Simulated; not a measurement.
# Se4Cu2Al, a composed functional: a self-consistent calculation at fixed positions

Program: an electronic-structure code (development build), plane waves with its own PAW datasets. The cell is a crystal's, with a point defect. It was generated, and needn't be a real material.

## Input

Lengths are in Å, energies in eV and positions fractional. Keys for the starting density, mixing and convergence are left out.

```yaml
crystal:
  lattice:
    - [0.037274, 5.664672, 0.005207]
    - [5.649093, 0.037274, -0.002847]
    - [2.845952, 2.84591, -5.494447]
  atoms:
    - { symbol: Se, position: [0.356147, 0.398145, 0.733849] }
    - { symbol: Se, position: [0.652655, 0.165528, 0.252081] }
    - { symbol: Se, position: [0.865623, 0.869184, 0.751239] }
    - { symbol: Se, position: [0.165921, 0.605218, 0.228088] }
    - { symbol: Cu, position: [0.054972, 0.021648, 0.943482] }
    - { symbol: Cu, position: [0.745726, 0.202308, 0.528885] }
    - { symbol: Al, position: [0.284076, 0.789781, 0.509013] }
kpoints:
  mp_grid: { grid: [4, 4, 4], shift: [0.0, 0.0, 0.0] }
magnetization:
  spin_polarized: false
scf:
  occupations: { method: fermi_dirac }
  lower_state_search: "off"
hamiltonian:
  pseudopotentials: { kind: paw }
  xc: { exchange: pbe, correlation: lyp }
basis:
  ecutwfc: 420
```

## Result

- Free energy: -35666.6012 eV per cell, -5095.2287 eV per atom (its zero depends on the PAW datasets)
- Energy extrapolated to zero smearing: -35666.4985 eV per cell
- Valence electrons: 105
- k-points at the start of the run: 36
- Spin: not polarised

Electrons near each atom are the smooth valence density's integral over a sphere (radii in Å: Se 1.40, Cu 1.40, Al 1.40). The spheres may overlap, only waves up to 11 Å⁻¹ are summed, and the values aren't ionic charges.

| Atom | Electrons |
|---|---|
| Se 1 | 15.17 |
| Se 2 | 15.02 |
| Se 3 | 15.16 |
| Se 4 | 14.80 |
| Cu 5 | 18.51 |
| Cu 6 | 18.73 |
| Al 7 | 2.22 |

Long-wave Fourier components of the smooth valence density, as its integral over the cell times exp(-iG·r), in electrons:

| h k l | d, Å | Re | Im |
|---|---|---|---|
| 0 0 1 | 5.496 | -2.10 | 9.29 |
| 1 0 0 | 5.039 | 14.9 | 8.58 |
| 1 0 1 | 5.031 | 16.7 | -14.1 |
| 0 1 1 | 5.026 | 8.36 | 23.5 |
| 0 1 0 | 5.022 | 16.7 | -18.6 |
| 1 1 1 | 4.026 | -1.97 | -11.3 |
| 1 -1 0 | 3.974 | -0.19 | 8.23 |
| 1 1 0 | 3.249 | 33.5 | 42.1 |
| 1 1 2 | 3.247 | 29.7 | -41.7 |
| 1 -1 -1 | 3.223 | 25.8 | -53.2 |
| 1 -1 1 | 3.217 | 26.6 | 39.9 |
| 1 0 -1 | 3.079 | 15.9 | -25.3 |
| 0 1 2 | 3.075 | 16.2 | -0.37 |
| 1 0 2 | 3.074 | 13.9 | 18.8 |

This state isn't known to be the ground state.
